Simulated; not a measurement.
# Bi2Cd2I2Se4, r2SCANh: a self-consistent calculation at fixed positions

Program: an electronic-structure code (development build), plane waves with its own PAW datasets. The cell is strained, with displaced atoms. It was generated, and needn't be a real material.

## Input

Lengths are in Å, energies in eV and positions fractional. Keys for the starting density, mixing and convergence are left out.

```yaml
crystal:
  lattice:
    - [-0.033591, 4.176445, 0.015416]
    - [6.904641, -2.142949, 0.00575]
    - [0.137803, -0.038735, -10.204469]
  atoms:
    - { symbol: Bi, position: [0.311677, 0.533422, 0.318928] }
    - { symbol: Bi, position: [0.595184, 0.389679, 0.672936] }
    - { symbol: Cd, position: [0.992636, 0.994553, 0.514967] }
    - { symbol: Cd, position: [0.987049, 0.019095, 0.013581] }
    - { symbol: I, position: [0.406287, 0.744844, 0.936967] }
    - { symbol: I, position: [0.612443, 0.263707, 0.058135] }
    - { symbol: Se, position: [0.825752, 0.849411, 0.262077] }
    - { symbol: Se, position: [0.096958, 0.167505, 0.72788] }
    - { symbol: Se, position: [0.322958, 0.71104, 0.562512] }
    - { symbol: Se, position: [0.647787, 0.300461, 0.444523] }
kpoints:
  mp_grid: { grid: [4, 2, 1], shift: [0, 0, 0] }
magnetization:
  spin_polarized: false
scf:
  occupations: { method: methfessel_paxton, width: 0.0168 }
hamiltonian:
  pseudopotentials: { kind: paw }
  xc: r2scanh
basis:
  ecutwfc: 500
```

## Result

The hybrid ran on the mesh above. Its free energy and density were then corrected to a 5×3×2 mesh, by adding the change that an r2SCAN run showed between the two meshes.

- Free energy: -78326.7920 eV per cell, -7832.6792 eV per atom (its zero depends on the PAW datasets)
- Valence electrons: 168
- k-points at the start of the run: 6
- Spin: not polarised

Electrons near each atom are the smooth valence density's integral over a sphere (radii in Å: Bi 1.40, Cd 1.40, I 1.40, Se 1.40). The spheres may overlap, only waves up to 11 Å⁻¹ are summed, and the values aren't ionic charges.

| Atom | Electrons |
|---|---|
| Bi 1 | 12.66 |
| Bi 2 | 13.01 |
| Cd 3 | 18.64 |
| Cd 4 | 18.71 |
| I 5 | 15.15 |
| I 6 | 15.17 |
| Se 7 | 15.01 |
| Se 8 | 15.39 |
| Se 9 | 14.98 |
| Se 10 | 15.21 |

Long-wave Fourier components of the smooth valence density, as its integral over the cell times exp(-iG·r), in electrons:

| h k l | d, Å | Re | Im |
|---|---|---|---|
| 0 0 1 | 10.204 | -14.4 | 0.84 |
| 0 1 0 | 6.887 | 19.8 | -7.35 |
| 0 1 1 | 5.739 | 25.4 | 2.20 |
| 0 1 -1 | 5.678 | 1.30 | -1.15 |
| 0 0 2 | 5.102 | 33.1 | -8.77 |
| 0 1 2 | 4.122 | 9.37 | -6.90 |
| 0 1 -2 | 4.077 | 34.4 | 7.57 |
| 1 -1 0 | 4.014 | 28.8 | 9.09 |
| 1 0 0 | 3.979 | 2.39 | 2.38 |
| 1 -1 -1 | 3.749 | -1.32 | 5.97 |
| 1 -1 1 | 3.722 | -2.11 | 3.45 |
| 1 0 -1 | 3.712 | -20.5 | 3.22 |
| 1 0 1 | 3.702 | 15.7 | 4.61 |
| 0 2 0 | 3.443 | -13.7 | 6.39 |

This state isn't known to be the ground state.
